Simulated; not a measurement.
# Pt4Sn2, a composed functional: a self-consistent calculation at fixed positions

Program: an electronic-structure code (development build), plane waves with its own PAW datasets. The cell is a known structure type with other elements put in, then strained and with its atoms displaced. It was generated, and needn't be a real material.

## Input

Lengths are in Å, energies in eV and positions fractional. Keys for the starting density, mixing and convergence are left out.

```yaml
crystal:
  lattice:
    - [4.760416, 0.001878, 0.001149]
    - [-2.378581, 4.117876, -0.002575]
    - [0.001407, -0.00283, 5.830237]
  atoms:
    - { symbol: Pt, position: [0.417543, 0.695716, 0.829252] }
    - { symbol: Pt, position: [0.675748, 0.366823, 0.21273] }
    - { symbol: Sn, position: [0.358076, 0.652753, 0.213194] }
    - { symbol: Sn, position: [0.586133, 0.311948, 0.782123] }
    - { symbol: Pt, position: [0.058647, 0.018588, 0.001985] }
    - { symbol: Pt, position: [0.965708, 0.952091, 0.505365] }
kpoints:
  mp_grid: { grid: [5, 5, 3], shift: [0.0, 0.0, 0.5] }
magnetization:
  spin_polarized: false
scf:
  occupations: { method: cold, width: 0.0102 }
  lower_state_search: "off"
hamiltonian:
  pseudopotentials: { kind: paw }
  xc: { exchange: b88, correlation: pbe }
basis:
  ecutwfc: 420
```

## Result

- Free energy: -62340.3567 eV per cell, -10390.0595 eV per atom (its zero depends on the PAW datasets)
- Energy extrapolated to zero smearing: -62340.3567 eV per cell
- Valence electrons: 100
- k-points at the start of the run: 38
- Spin: not polarised

Electrons near each atom are the smooth valence density's integral over a sphere (radii in Å: Pt 1.40, Sn 1.40). The spheres may overlap, only waves up to 11 Å⁻¹ are summed, and the values aren't ionic charges.

| Atom | Electrons |
|---|---|
| Pt 1 | 17.40 |
| Pt 2 | 17.08 |
| Sn 3 | 12.63 |
| Sn 4 | 12.61 |
| Pt 5 | 16.99 |
| Pt 6 | 16.73 |

Long-wave Fourier components of the smooth valence density, as its integral over the cell times exp(-iG·r), in electrons:

| h k l | d, Å | Re | Im |
|---|---|---|---|
| 0 0 1 | 5.830 | 16.1 | -1.06 |
| 1 0 0 | 4.123 | -7.01 | 0.76 |
| 1 -1 0 | 4.120 | 15.1 | -4.13 |
| 0 1 0 | 4.119 | 3.18 | 4.11 |
| 1 0 -1 | 3.366 | -13.9 | -2.27 |
| 1 -1 1 | 3.366 | -7.51 | 5.01 |
| 1 0 1 | 3.366 | -5.39 | -13.6 |
| 0 1 -1 | 3.366 | -1.66 | -7.80 |
| 1 -1 -1 | 3.363 | 1.14 | -2.42 |
| 0 1 1 | 3.362 | -8.77 | 4.59 |
| 0 0 2 | 2.915 | -8.29 | 2.73 |
| 1 -1 2 | 2.381 | 17.0 | -0.13 |
| 0 1 -2 | 2.381 | 32.9 | 3.36 |
| 1 0 -2 | 2.380 | 28.6 | 1.36 |

This state isn't known to be the ground state.
